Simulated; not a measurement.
# Mg6Sb4, r2SCAN: a self-consistent calculation at fixed positions

Program: an electronic-structure code (development build), plane waves with its own PAW datasets. The cell is a known structure type with other elements put in, then strained and with its atoms displaced. It was generated, and needn't be a real material.

## Input

Lengths are in Å, energies in eV and positions fractional. Keys for the starting density, mixing and convergence are left out.

```yaml
crystal:
  lattice:
    - [6.668175, -0.036988, -0.076511]
    - [-0.036988, 6.269567, -0.014892]
    - [-0.076511, -0.014892, 6.443165]
  atoms:
    - { symbol: Mg, position: [0.013916, 0.543596, 0.471993] }
    - { symbol: Mg, position: [0.995098, 0.447455, 0.033728] }
    - { symbol: Mg, position: [0.541753, 0.989325, 0.567254] }
    - { symbol: Mg, position: [0.969442, 0.048853, 0.503807] }
    - { symbol: Mg, position: [0.509901, 0.001193, 0.967291] }
    - { symbol: Mg, position: [0.515053, 0.430108, 0.992996] }
    - { symbol: Sb, position: [0.264566, 0.2391, 0.266995] }
    - { symbol: Sb, position: [0.239738, 0.775947, 0.770613] }
    - { symbol: Sb, position: [0.731537, 0.752647, 0.254207] }
    - { symbol: Sb, position: [0.736897, 0.278125, 0.800757] }
kpoints:
  mp_grid: { grid: [3, 3, 3], shift: [0.0, 0.5, 0.0] }
magnetization:
  spin_polarized: false
scf:
  occupations: { method: fermi_dirac }
  lower_state_search: "off"
hamiltonian:
  pseudopotentials: { kind: paw }
  xc: r2scan
basis:
  ecutwfc: 500
```

## Result

- Free energy: -37554.9171 eV per cell, -3755.4917 eV per atom (its zero depends on the PAW datasets)
- Energy extrapolated to zero smearing: -37554.9109 eV per cell
- Valence electrons: 120
- k-points at the start of the run: 14
- Spin: not polarised

Electrons near each atom are the smooth valence density's integral over a sphere (radii in Å: Mg 1.40, Sb 1.40). The spheres may overlap, only waves up to 11 Å⁻¹ are summed, and the values aren't ionic charges.

| Atom | Electrons |
|---|---|
| Mg 1 | 8.92 |
| Mg 2 | 9.03 |
| Mg 3 | 9.00 |
| Mg 4 | 8.87 |
| Mg 5 | 9.19 |
| Mg 6 | 9.34 |
| Sb 7 | 13.32 |
| Sb 8 | 13.30 |
| Sb 9 | 13.30 |
| Sb 10 | 13.65 |

Long-wave Fourier components of the smooth valence density, as its integral over the cell times exp(-iG·r), in electrons:

| h k l | d, Å | Re | Im |
|---|---|---|---|
| 1 0 0 | 6.667 | -2.89 | 4.79 |
| 0 0 1 | 6.442 | 4.66 | 1.90 |
| 0 1 0 | 6.269 | 2.19 | -6.25 |
| 1 0 -1 | 4.688 | -16.5 | 8.05 |
| 1 -1 0 | 4.593 | -17.1 | -2.27 |
| 1 0 1 | 4.579 | -17.6 | -4.28 |
| 1 1 0 | 4.541 | -15.5 | 0.89 |
| 0 1 -1 | 4.504 | -14.2 | -14.5 |
| 0 1 1 | 4.482 | -15.3 | -0.74 |
| 1 -1 -1 | 3.762 | -10.7 | 35.2 |
| 1 1 -1 | 3.746 | 4.81 | -43.2 |
| 1 -1 1 | 3.718 | -2.84 | -48.6 |
| 1 1 1 | 3.678 | 5.27 | 36.4 |
| 2 0 0 | 3.333 | 4.09 | -7.44 |

This state isn't known to be the ground state.
